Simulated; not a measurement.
# Si2Ca2O8Li4, PBE: a self-consistent calculation at fixed positions

Program: an electronic-structure code (development build), plane waves with its own PAW datasets. The cell is a slab in vacuum. It was generated, and needn't be a real material.

## Input

Lengths are in Å, energies in eV and positions fractional. Keys for the starting density, mixing and convergence are left out.

```yaml
crystal:
  lattice:
    - [4.818917, 0.0, 0.0]
    - [2.209804, -4.108725, 0.0]
    - [0.0, 0.0, 16.695845]
  atoms:
    - { symbol: Si, position: [0.682742, 0.620421, 0.21359] }
    - { symbol: Si, position: [0.329294, 0.258687, 0.452902] }
    - { symbol: Ca, position: [0.355534, 0.38152, 0.090083] }
    - { symbol: Ca, position: [0.987853, 0.953589, 0.336471] }
    - { symbol: O, position: [0.860417, 0.281406, 0.04294] }
    - { symbol: O, position: [0.534437, 0.817182, 0.293318] }
    - { symbol: O, position: [0.735981, 0.298738, 0.2217] }
    - { symbol: O, position: [0.35571, 0.898408, 0.458663] }
    - { symbol: O, position: [0.069204, 0.598232, 0.1973] }
    - { symbol: O, position: [0.698953, 0.225788, 0.440061] }
    - { symbol: O, position: [0.475661, 0.815197, 0.132156] }
    - { symbol: O, position: [0.145327, 0.398359, 0.379936] }
    - { symbol: Li, position: [0.70284, 0.67636, 0.027988] }
    - { symbol: Li, position: [0.365841, 0.338908, 0.270279] }
    - { symbol: Li, position: [0.032383, 0.992924, 0.145123] }
    - { symbol: Li, position: [0.657893, 0.608501, 0.393457] }
kpoints:
  mp_grid: { grid: [4, 5, 1], shift: [0.0, 0.5, 0.0] }
magnetization:
  spin_polarized: false
scf:
  occupations: { method: fermi_dirac }
  lower_state_search: "off"
hamiltonian:
  pseudopotentials: { kind: paw }
  xc: pbe
basis:
  ecutwfc: 420
```

## Result

- Free energy: -10276.8123 eV per cell, -642.3008 eV per atom (its zero depends on the PAW datasets)
- Energy extrapolated to zero smearing: -10276.8058 eV per cell
- Valence electrons: 88
- k-points at the start of the run: 11
- Spin: not polarised

Electrons near each atom are the smooth valence density's integral over a sphere (radii in Å: Si 1.40, Ca 1.40, O 0.95, Li 1.40). The spheres may overlap, only waves up to 11 Å⁻¹ are summed, and the values aren't ionic charges.

| Atom | Electrons |
|---|---|
| Si 1 | 7.96 |
| Si 2 | 6.49 |
| Ca 3 | 8.57 |
| Ca 4 | 8.55 |
| O 5 | 5.59 |
| O 6 | 5.87 |
| O 7 | 6.06 |
| O 8 | 5.75 |
| O 9 | 5.77 |
| O 10 | 5.72 |
| O 11 | 5.82 |
| O 12 | 5.95 |
| Li 13 | 3.88 |
| Li 14 | 3.81 |
| Li 15 | 3.75 |
| Li 16 | 4.20 |

Long-wave Fourier components of the smooth valence density, as its integral over the cell times exp(-iG·r), in electrons:

| h k l | d, Å | Re | Im |
|---|---|---|---|
| 0 0 1 | 16.696 | -2.09 | -57.0 |
| 0 0 2 | 8.348 | -1.61 | 1.13 |
| 0 0 3 | 5.565 | -1.43 | -19.8 |
| 1 0 0 | 4.244 | -4.41 | 1.33 |
| 0 0 4 | 4.174 | -4.26 | 2.22 |
| 1 0 1 | 4.113 | 1.17 | 4.18 |
| 1 0 -1 | 4.113 | -0.35 | 2.13 |
| 0 1 0 | 4.109 | -3.19 | -4.58 |
| 1 1 0 | 4.068 | 4.84 | -5.09 |
| 0 1 1 | 3.990 | -9.01 | 1.59 |
| 0 1 -1 | 3.990 | -10.6 | -3.94 |
| 1 1 1 | 3.952 | -0.35 | -2.70 |
| 1 1 -1 | 3.952 | 0.76 | 2.41 |
| 1 0 2 | 3.783 | -5.13 | 3.19 |

This state isn't known to be the ground state.
